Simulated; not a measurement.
# Pb2Ni3S2Se, a composed functional: a self-consistent calculation at fixed positions

Program: an electronic-structure code (development build), plane waves with its own PAW datasets. The cell is a crystal's, with a point defect. It was generated, and needn't be a real material.

## Input

Lengths are in Å, energies in eV and positions fractional. Keys for the starting density, mixing and convergence are left out.

```yaml
crystal:
  lattice:
    - [3.032979, -1.722933, -5.048557]
    - [0.036881, 3.359751, -4.995522]
    - [2.855704, 1.663169, 4.961128]
  atoms:
    - { symbol: Pb, position: [0.993627, 0.982672, 0.987062] }
    - { symbol: Pb, position: [0.504699, 0.508346, 0.488114] }
    - { symbol: Ni, position: [0.458664, 0.968646, 0.419398] }
    - { symbol: Ni, position: [0.012518, 0.484077, 0.497069] }
    - { symbol: Ni, position: [0.977043, 0.988418, 0.456467] }
    - { symbol: S, position: [0.304593, 0.258649, 0.839697] }
    - { symbol: S, position: [0.716228, 0.720698, 0.186205] }
    - { symbol: Se, position: [0.616403, 0.904982, 0.896181] }
kpoints:
  mp_grid: { grid: [4, 4, 4], shift: [0.5, 0.0, 0.5] }
magnetization:
  spin_polarized: false
scf:
  occupations: { method: fermi_dirac }
  lower_state_search: "off"
hamiltonian:
  pseudopotentials: { kind: paw }
  xc: { exchange: { rpbe: 0.72, rpw86: 0.28 }, correlation: pbe }
basis:
  ecutwfc: 420
```

## Result

- Free energy: -48729.6180 eV per cell, -6091.2023 eV per atom (its zero depends on the PAW datasets)
- Energy extrapolated to zero smearing: -48729.5510 eV per cell
- Valence electrons: 110
- k-points at the start of the run: 32
- Spin: not polarised

Electrons near each atom are the smooth valence density's integral over a sphere (radii in Å: Pb 1.40, Ni 1.38, S 1.32, Se 1.40). The spheres may overlap, only waves up to 11 Å⁻¹ are summed, and the values aren't ionic charges.

| Atom | Electrons |
|---|---|
| Pb 1 | 12.23 |
| Pb 2 | 12.11 |
| Ni 3 | 17.79 |
| Ni 4 | 17.49 |
| Ni 5 | 17.50 |
| S 6 | 5.63 |
| S 7 | 5.75 |
| Se 8 | 15.97 |

Long-wave Fourier components of the smooth valence density, as its integral over the cell times exp(-iG·r), in electrons:

| h k l | d, Å | Re | Im |
|---|---|---|---|
| 1 1 -1 | 5.000 | 5.91 | 12.1 |
| 1 0 0 | 4.896 | 3.95 | 6.83 |
| 0 1 0 | 4.783 | 25.7 | 11.9 |
| 0 0 1 | 4.746 | -30.6 | -4.53 |
| 1 1 0 | 4.230 | -14.6 | -1.47 |
| 1 0 -1 | 4.196 | -6.12 | 10.7 |
| 0 1 -1 | 4.183 | 10.7 | 6.26 |
| 2 1 -1 | 3.067 | 7.40 | -16.6 |
| 1 2 -1 | 3.007 | -4.58 | 2.99 |
| 1 1 -2 | 2.976 | 5.23 | 12.6 |
| 1 -1 0 | 2.949 | 3.73 | 12.0 |
| 1 0 1 | 2.943 | -8.62 | 6.18 |
| 0 1 1 | 2.898 | 12.1 | -0.21 |
| 2 2 -1 | 2.605 | -31.9 | -12.4 |

This state isn't known to be the ground state.
